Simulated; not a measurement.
# Bi2Be4Br2I2, PBE: a self-consistent calculation at fixed positions

Program: an electronic-structure code (development build), plane waves with its own PAW datasets. The cell is a known structure type with other elements put in, then strained and with its atoms displaced. It was generated, and needn't be a real material.

## Input

Lengths are in Å, energies in eV and positions fractional. Keys for the starting density, mixing and convergence are left out.

```yaml
crystal:
  lattice:
    - [5.729605, -0.139849, 0.053334]
    - [3.020284, -6.586514, 0.02931]
    - [-0.052209, 0.002328, -5.983439]
  atoms:
    - { symbol: Bi, position: [0.083305, 0.837312, 0.743155] }
    - { symbol: Bi, position: [0.923405, 0.161214, 0.237281] }
    - { symbol: Be, position: [0.235312, 0.010899, 0.992756] }
    - { symbol: Be, position: [0.744524, 0.991783, 0.501361] }
    - { symbol: Be, position: [0.758627, 0.995254, 0.013014] }
    - { symbol: Be, position: [0.238159, 0.003626, 0.506629] }
    - { symbol: Br, position: [0.743605, 0.51181, 0.747433] }
    - { symbol: Br, position: [0.272305, 0.512211, 0.260484] }
    - { symbol: I, position: [0.39347, 0.221481, 0.752605] }
    - { symbol: I, position: [0.589769, 0.796991, 0.238316] }
kpoints:
  mp_grid: { grid: [4, 3, 3], shift: [0.0, 0.0, 0.0] }
magnetization:
  spin_polarized: false
scf:
  occupations: { method: tetrahedron }
  lower_state_search: "off"
hamiltonian:
  pseudopotentials: { kind: paw }
  xc: pbe
basis:
  ecutwfc: 420
```

## Result

- Free energy: -45751.6907 eV per cell, -4575.1691 eV per atom (its zero depends on the PAW datasets)
- Valence electrons: 86
- k-points at the start of the run: 19
- Spin: not polarised

Electrons near each atom are the smooth valence density's integral over a sphere (radii in Å: Bi 1.40, Be 1.31, Br 1.40, I 1.40). The spheres may overlap, only waves up to 11 Å⁻¹ are summed, and the values aren't ionic charges.

| Atom | Electrons |
|---|---|
| Bi 1 | 13.20 |
| Bi 2 | 13.23 |
| Be 3 | 2.17 |
| Be 4 | 1.96 |
| Be 5 | 2.07 |
| Be 6 | 2.05 |
| Br 7 | 6.03 |
| Br 8 | 6.03 |
| I 9 | 15.10 |
| I 10 | 15.14 |

Long-wave Fourier components of the smooth valence density, as its integral over the cell times exp(-iG·r), in electrons:

| h k l | d, Å | Re | Im |
|---|---|---|---|
| 0 1 0 | 6.511 | 14.6 | 0.52 |
| 0 0 1 | 5.983 | 1.31 | 0.10 |
| 1 1 0 | 5.336 | 0.80 | -0.36 |
| 1 0 0 | 5.149 | -2.46 | -1.57 |
| 0 1 -1 | 4.406 | -5.66 | 0.98 |
| 0 1 1 | 4.405 | 7.53 | -2.04 |
| 1 1 -1 | 4.016 | 16.9 | -0.45 |
| 1 1 1 | 3.949 | -17.8 | -2.08 |
| 1 0 -1 | 3.934 | -15.8 | 0.20 |
| 1 0 1 | 3.872 | 14.8 | 2.06 |
| 1 2 0 | 3.542 | 10.5 | -0.55 |
| 1 -1 0 | 3.381 | 10.0 | 0.86 |
| 0 2 0 | 3.255 | -17.3 | 1.10 |
| 1 2 -1 | 3.063 | 40.5 | -3.95 |

This state isn't known to be the ground state.
